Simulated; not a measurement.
# Mn2Br6Rb2, PBEsol: a self-consistent calculation at fixed positions

Program: an electronic-structure code (development build), plane waves with its own PAW datasets. The cell is strained, with displaced atoms. It was generated, and needn't be a real material.

## Input

Lengths are in Å, energies in eV and positions fractional. Keys for the starting density, mixing and convergence are left out.

```yaml
crystal:
  lattice:
    - [3.751908, 6.529021, 0.014568]
    - [-3.797544, 6.555369, 0.01302]
    - [0.0013, 0.013378, 6.357296]
  atoms:
    - { symbol: Mn, position: [0.99777, 0.997853, 0.002903] }
    - { symbol: Mn, position: [0.000749, 0.99802, 0.497342] }
    - { symbol: Br, position: [0.162312, 0.17098, 0.252331] }
    - { symbol: Br, position: [0.832772, 0.327667, 0.748277] }
    - { symbol: Br, position: [0.66997, 0.166852, 0.248467] }
    - { symbol: Br, position: [0.838745, 0.837972, 0.752013] }
    - { symbol: Br, position: [0.166881, 0.674765, 0.254253] }
    - { symbol: Br, position: [0.327747, 0.833473, 0.747575] }
    - { symbol: Rb, position: [0.344414, 0.329171, 0.746295] }
    - { symbol: Rb, position: [0.667712, 0.670314, 0.250762] }
kpoints:
  mp_grid: { grid: [3, 3, 3], shift: [0.5, 0.0, 0.0] }
magnetization:
  spin_polarized: false
scf:
  occupations: { method: fermi_dirac }
  lower_state_search: "off"
hamiltonian:
  pseudopotentials: { kind: paw }
  xc: pbesol
total_charge: -1
basis:
  ecutwfc: 420
```

## Result

- Free energy: -30591.4843 eV per cell, -3059.1484 eV per atom (its zero depends on the PAW datasets)
- Energy extrapolated to zero smearing: -30591.2691 eV per cell
- Valence electrons: 91
- k-points at the start of the run: 14
- Spin: not polarised

Electrons near each atom are the smooth valence density's integral over a sphere (radii in Å: Mn 1.40, Br 1.40, Rb 1.40). The spheres may overlap, only waves up to 11 Å⁻¹ are summed, and the values aren't ionic charges.

| Atom | Electrons |
|---|---|
| Mn 1 | 14.17 |
| Mn 2 | 14.19 |
| Br 3 | 6.08 |
| Br 4 | 6.09 |
| Br 5 | 6.09 |
| Br 6 | 6.10 |
| Br 7 | 6.10 |
| Br 8 | 6.09 |
| Rb 9 | 7.43 |
| Rb 10 | 7.43 |

Long-wave Fourier components of the smooth valence density, as its integral over the cell times exp(-iG·r), in electrons:

| h k l | d, Å | Re | Im |
|---|---|---|---|
| 0 1 0 | 6.559 | 26.8 | 0.20 |
| 1 1 0 | 6.542 | 27.2 | 0.90 |
| 1 0 0 | 6.519 | 26.2 | 0.36 |
| 0 0 1 | 6.357 | -0.47 | -0.48 |
| 1 1 1 | 4.569 | -2.73 | 0.53 |
| 0 1 1 | 4.569 | 2.67 | -0.20 |
| 0 1 -1 | 4.561 | -2.37 | 0.31 |
| 1 0 1 | 4.557 | 2.23 | -0.15 |
| 1 1 -1 | 4.550 | 2.67 | 0.08 |
| 1 0 -1 | 4.546 | -2.21 | 1.38 |
| 1 2 0 | 3.788 | 25.8 | 1.01 |
| 1 -1 0 | 3.775 | 25.7 | -0.56 |
| 2 1 0 | 3.765 | 25.7 | -0.12 |
| 0 2 0 | 3.279 | 6.42 | 0.81 |

This state isn't known to be the ground state.
